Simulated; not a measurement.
# Ba2I2Cl2, PBE: a self-consistent calculation at fixed positions

Program: an electronic-structure code (development build), plane waves with its own PAW datasets. The cell is a known structure type with other elements put in, at an estimated volume. It was generated, and needn't be a real material.

## Input

Lengths are in Å, energies in eV and positions fractional. Keys for the starting density, mixing and convergence are left out.

```yaml
crystal:
  lattice:
    - [4.980165, 0.0, 0.0]
    - [0.0, 4.980165, 0.0]
    - [0.0, 0.0, 8.519999]
  atoms:
    - { symbol: Ba, position: [0.25, 0.25, 0.1704] }
    - { symbol: Ba, position: [0.75, 0.75, 0.8296] }
    - { symbol: I, position: [0.25, 0.25, 0.6522] }
    - { symbol: I, position: [0.75, 0.75, 0.3478] }
    - { symbol: Cl, position: [0.75, 0.25, 0.0] }
    - { symbol: Cl, position: [0.25, 0.75, 0.0] }
kpoints:
  mp_grid: { grid: [4, 4, 2], shift: [0.0, 0.0, 0.0] }
magnetization:
  spin_polarized: false
scf:
  occupations: { method: gaussian, width: 0.014 }
  lower_state_search: "off"
hamiltonian:
  pseudopotentials: { kind: paw }
  xc: pbe
basis:
  ecutwfc: 420
```

## Result

- Free energy: -29096.2672 eV per cell, -4849.3779 eV per atom (its zero depends on the PAW datasets)
- Energy extrapolated to zero smearing: -29096.2672 eV per cell
- Valence electrons: 68
- k-points at the start of the run: 12
- Spin: not polarised

Electrons near each atom are the smooth valence density's integral over a sphere (radii in Å: Ba 1.40, I 1.40, Cl 1.28). The spheres may overlap, only waves up to 11 Å⁻¹ are summed, and the values aren't ionic charges.

| Atom | Electrons |
|---|---|
| Ba 1 | 7.38 |
| Ba 2 | 7.38 |
| I 3 | 15.11 |
| I 4 | 15.11 |
| Cl 5 | 6.35 |
| Cl 6 | 6.35 |

Long-wave Fourier components of the smooth valence density, as its integral over the cell times exp(-iG·r), in electrons:

| h k l | d, Å | Re | Im |
|---|---|---|---|
| 0 0 1 | 8.520 | 2.67 | 0.00 |
| 0 1 1 | 4.300 | 11.5 | 0.00 |
| 0 1 -1 | 4.300 | -11.5 | 0.00 |
| 1 0 1 | 4.300 | 11.5 | 0.00 |
| 1 0 -1 | 4.300 | -11.5 | 0.00 |
| 0 0 2 | 4.260 | -4.53 | 0.00 |
| 1 1 0 | 3.522 | -23.2 | 0.00 |
| 1 -1 0 | 3.522 | 23.2 | 0.00 |
| 1 1 1 | 3.255 | 16.6 | 0.00 |
| 1 1 -1 | 3.255 | 16.6 | 0.00 |
| 1 -1 1 | 3.255 | -16.6 | 0.00 |
| 1 -1 -1 | 3.255 | -16.6 | 0.00 |
| 0 1 2 | 3.237 | -27.0 | 0.00 |
| 0 1 -2 | 3.237 | 27.0 | 0.00 |

This state isn't known to be the ground state.
